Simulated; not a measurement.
# B2ErIn2, PBE: a self-consistent calculation at fixed positions

Program: an electronic-structure code (development build), plane waves with its own PAW datasets. The cell is a known structure type with other elements put in, then strained and with its atoms displaced. It was generated, and needn't be a real material.

## Input

Lengths are in Å, energies in eV and positions fractional. Keys for the starting density, mixing and convergence are left out.

```yaml
crystal:
  lattice:
    - [-0.0797, 3.990045, -0.025921]
    - [4.136875, -0.0797, 0.098243]
    - [1.901647, 1.988666, -5.07937]
  atoms:
    - { symbol: B, position: [0.373547, 0.378842, 0.245637] }
    - { symbol: B, position: [0.630183, 0.628006, 0.744955] }
    - { symbol: Er, position: [0.999474, 0.001365, 0.002196] }
    - { symbol: In, position: [0.748886, 0.256038, 0.504881] }
    - { symbol: In, position: [0.251416, 0.734081, 0.50699] }
kpoints:
  mp_grid: { grid: [5, 5, 4], shift: [0.5, 0.0, 0.5] }
magnetization:
  spin_polarized: false
scf:
  occupations: { method: fermi_dirac }
  lower_state_search: "off"
hamiltonian:
  pseudopotentials: { kind: paw }
  xc: pbe
basis:
  ecutwfc: 420
```

## Result

- Free energy: -23590.8451 eV per cell, -4718.1690 eV per atom (its zero depends on the PAW datasets)
- Energy extrapolated to zero smearing: -23590.5711 eV per cell
- Valence electrons: 54
- k-points at the start of the run: 50
- Spin: not polarised

Electrons near each atom are the smooth valence density's integral over a sphere (radii in Å: B 1.15, Er 1.40, In 1.40). The spheres may overlap, only waves up to 11 Å⁻¹ are summed, and the values aren't ionic charges.

| Atom | Electrons |
|---|---|
| B 1 | 2.53 |
| B 2 | 2.59 |
| Er 3 | 19.99 |
| In 4 | 11.85 |
| In 5 | 11.86 |

Long-wave Fourier components of the smooth valence density, as its integral over the cell times exp(-iG·r), in electrons:

| h k l | d, Å | Re | Im |
|---|---|---|---|
| 0 0 1 | 5.111 | -2.34 | 0.52 |
| 0 1 0 | 3.896 | 12.8 | -0.13 |
| 0 1 1 | 3.767 | 15.0 | -0.40 |
| 1 0 1 | 3.730 | 14.0 | -0.23 |
| 1 0 0 | 3.700 | 13.7 | 0.09 |
| 1 -1 0 | 2.926 | 2.20 | 0.67 |
| 1 1 1 | 2.815 | 2.06 | -0.17 |
| 0 1 -1 | 2.693 | 16.2 | 0.06 |
| 1 0 2 | 2.605 | 14.4 | -0.23 |
| 1 -1 1 | 2.587 | 26.2 | -0.91 |
| 1 0 -1 | 2.576 | 14.6 | 0.17 |
| 0 1 2 | 2.568 | 13.8 | -0.39 |
| 0 0 2 | 2.555 | 23.8 | -1.45 |
| 1 -1 -1 | 2.494 | 25.2 | 0.38 |

This state isn't known to be the ground state.
